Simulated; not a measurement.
# Ba2Ge12, r2SCAN: a self-consistent calculation at fixed positions

Program: an electronic-structure code (development build), plane waves with its own PAW datasets. The cell is disordered. It was generated, and needn't be a real material.

## Input

Lengths are in Å, energies in eV and positions fractional. Keys for the starting density, mixing and convergence are left out.

```yaml
crystal:
  lattice:
    - [7.499185, 0.521606, -0.512771]
    - [-1.25477, 6.230548, -1.44811]
    - [-0.240254, -0.313937, 7.051758]
  atoms:
    - { symbol: Ba, position: [0.456262, 0.36102, 0.159777] }
    - { symbol: Ba, position: [0.184373, 0.767151, 0.992275] }
    - { symbol: Ge, position: [0.511825, 0.332175, 0.613314] }
    - { symbol: Ge, position: [0.287659, 0.053238, 0.703214] }
    - { symbol: Ge, position: [0.938071, 0.919481, 0.666246] }
    - { symbol: Ge, position: [0.608444, 0.718059, 0.61752] }
    - { symbol: Ge, position: [0.010079, 0.282905, 0.950293] }
    - { symbol: Ge, position: [0.069988, 0.066992, 0.387871] }
    - { symbol: Ge, position: [0.763219, 0.799112, 0.303579] }
    - { symbol: Ge, position: [0.847524, 0.341028, 0.525308] }
    - { symbol: Ge, position: [0.753608, 0.583515, 0.929991] }
    - { symbol: Ge, position: [0.459703, 0.935066, 0.394973] }
    - { symbol: Ge, position: [0.20025, 0.474561, 0.546399] }
    - { symbol: Ge, position: [0.674819, 0.114689, 0.821933] }
kpoints:
  mp_grid: { grid: [3, 3, 3], shift: [0.0, 0.5, 0.5] }
magnetization:
  spin_polarized: false
scf:
  occupations: { method: fermi_dirac }
  lower_state_search: "off"
hamiltonian:
  pseudopotentials: { kind: paw }
  xc: r2scan
basis:
  ecutwfc: 500
```

## Result

- Free energy: -63559.7881 eV per cell, -4539.9849 eV per atom (its zero depends on the PAW datasets)
- Energy extrapolated to zero smearing: -63559.6791 eV per cell
- Valence electrons: 188
- k-points at the start of the run: 14
- Spin: not polarised

Electrons near each atom are the smooth valence density's integral over a sphere (radii in Å: Ba 1.40, Ge 1.40). The spheres may overlap, only waves up to 11 Å⁻¹ are summed, and the values aren't ionic charges.

| Atom | Electrons |
|---|---|
| Ba 1 | 7.40 |
| Ba 2 | 7.46 |
| Ge 3 | 13.18 |
| Ge 4 | 12.96 |
| Ge 5 | 13.07 |
| Ge 6 | 13.04 |
| Ge 7 | 12.80 |
| Ge 8 | 12.98 |
| Ge 9 | 12.91 |
| Ge 10 | 12.76 |
| Ge 11 | 12.82 |
| Ge 12 | 13.00 |
| Ge 13 | 12.81 |
| Ge 14 | 12.98 |

Long-wave Fourier components of the smooth valence density, as its integral over the cell times exp(-iG·r), in electrons:

| h k l | d, Å | Re | Im |
|---|---|---|---|
| 1 0 0 | 7.416 | 0.52 | 18.0 |
| 0 0 1 | 6.758 | -37.0 | 32.5 |
| 0 1 0 | 6.234 | 13.9 | -9.97 |
| 1 0 -1 | 5.381 | 16.5 | 7.81 |
| 0 1 -1 | 5.369 | -26.4 | 0.83 |
| 1 -1 0 | 5.148 | 18.2 | -1.15 |
| 1 0 1 | 4.682 | 3.82 | 4.81 |
| 1 1 0 | 4.468 | -9.54 | -16.0 |
| 1 -1 1 | 4.375 | -1.97 | -13.2 |
| 1 1 -1 | 4.323 | 5.67 | -8.10 |
| 0 1 1 | 4.063 | 2.45 | -1.78 |
| 1 -1 -1 | 3.863 | -18.1 | -2.65 |
| 2 0 0 | 3.708 | -1.25 | -7.84 |
| 2 0 -1 | 3.460 | -17.5 | 2.26 |

This state isn't known to be the ground state.
